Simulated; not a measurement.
# GdK2H4, PBE +U: a self-consistent calculation at fixed positions

Program: an electronic-structure code (development build), plane waves with its own PAW datasets. The cell is a known structure type with other elements put in, at an estimated volume. It was generated, and needn't be a real material.

## Input

Lengths are in Å, energies in eV and positions fractional. Keys for the starting density, mixing and convergence are left out.

```yaml
crystal:
  lattice:
    - [0.0, 4.24363212, 0.0]
    - [4.24363212, 0.0, 0.0]
    - [2.12181606, 2.12181606, -7.14549573]
  atoms:
    - { symbol: Gd, position: [0.0, 0.0, 0.0] }
    - { symbol: K, position: [0.3513, 0.3513, 0.2974] }
    - { symbol: K, position: [0.6487, 0.6487, 0.7026] }
    - { symbol: H, position: [0.1472, 0.1472, 0.7056] }
    - { symbol: H, position: [0.8528, 0.8528, 0.2944] }
    - { symbol: H, position: [0.5, 0.0, 0.0] }
    - { symbol: H, position: [0.0, 0.5, 0.0] }
kpoints:
  mp_grid: { grid: [5, 5, 3], shift: [0.5, 0.5, 0.5] }
magnetization:
  spin_polarized: true
scf:
  occupations: { method: fermi_dirac }
hamiltonian:
  pseudopotentials: { kind: paw }
  xc: pbe
  hubbard:
    projectors: all-electron-ortho-atomic
    sites: [{ species: Gd, l: f, u_eff: 3.06 }]
basis:
  ecutwfc: 420
```

## Result

- Free energy: -12472.5510 eV per cell, -1781.7930 eV per atom (its zero depends on the PAW datasets)
- Energy extrapolated to zero smearing: -12472.5141 eV per cell
- Valence electrons: 40
- k-points at the start of the run: 24
- Spin: collinear
- Total spin moment of the cell: about 7.7 μB

Electrons near each atom are the smooth valence density's integral over a sphere (radii in Å: Gd 1.40, K 1.40, H 0.66). The spheres may overlap, only waves up to 11 Å⁻¹ are summed, and the values aren't ionic charges. The spin moments are the program's own, from other spheres that don't overlap.

| Atom | Electrons | Spin moment, μB |
|---|---|---|
| Gd 1 | 15.80 | 6.83 |
| K 2 | 7.84 | 0.02 |
| K 3 | 7.84 | 0.02 |
| H 4 | 0.65 | 0.00 |
| H 5 | 0.65 | 0.00 |
| H 6 | 0.69 | 0.00 |
| H 7 | 0.69 | 0.00 |

Eigenvalues of the Hubbard occupation matrices (spin up; spin down):

- Gd 1 4f: 1.00 1.00 1.00 1.00 1.00 1.00 1.00; 0.00 0.00 0.00 0.00 0.01 0.01 0.01

Long-wave Fourier components of the smooth valence density, as its integral over the cell times exp(-iG·r), in electrons:

| h k l | d, Å | Re | Im |
|---|---|---|---|
| 0 0 1 | 7.146 | 12.8 | 0.00 |
| 0 1 0 | 4.068 | 6.53 | 0.00 |
| 0 1 1 | 4.068 | 6.53 | 0.00 |
| 1 0 0 | 4.068 | 6.53 | 0.00 |
| 1 0 1 | 4.068 | 6.53 | 0.00 |
| 0 0 2 | 3.573 | 2.47 | 0.00 |
| 0 1 2 | 3.169 | 19.2 | 0.00 |
| 0 1 -1 | 3.169 | 19.2 | 0.00 |
| 1 0 2 | 3.169 | 19.2 | 0.00 |
| 1 0 -1 | 3.169 | 19.2 | 0.00 |
| 1 1 1 | 3.001 | 20.5 | 0.00 |
| 1 -1 0 | 3.001 | 20.5 | 0.00 |
| 1 1 0 | 2.767 | 4.97 | 0.00 |
| 1 1 2 | 2.767 | 4.97 | 0.00 |

This state isn't known to be the ground state.
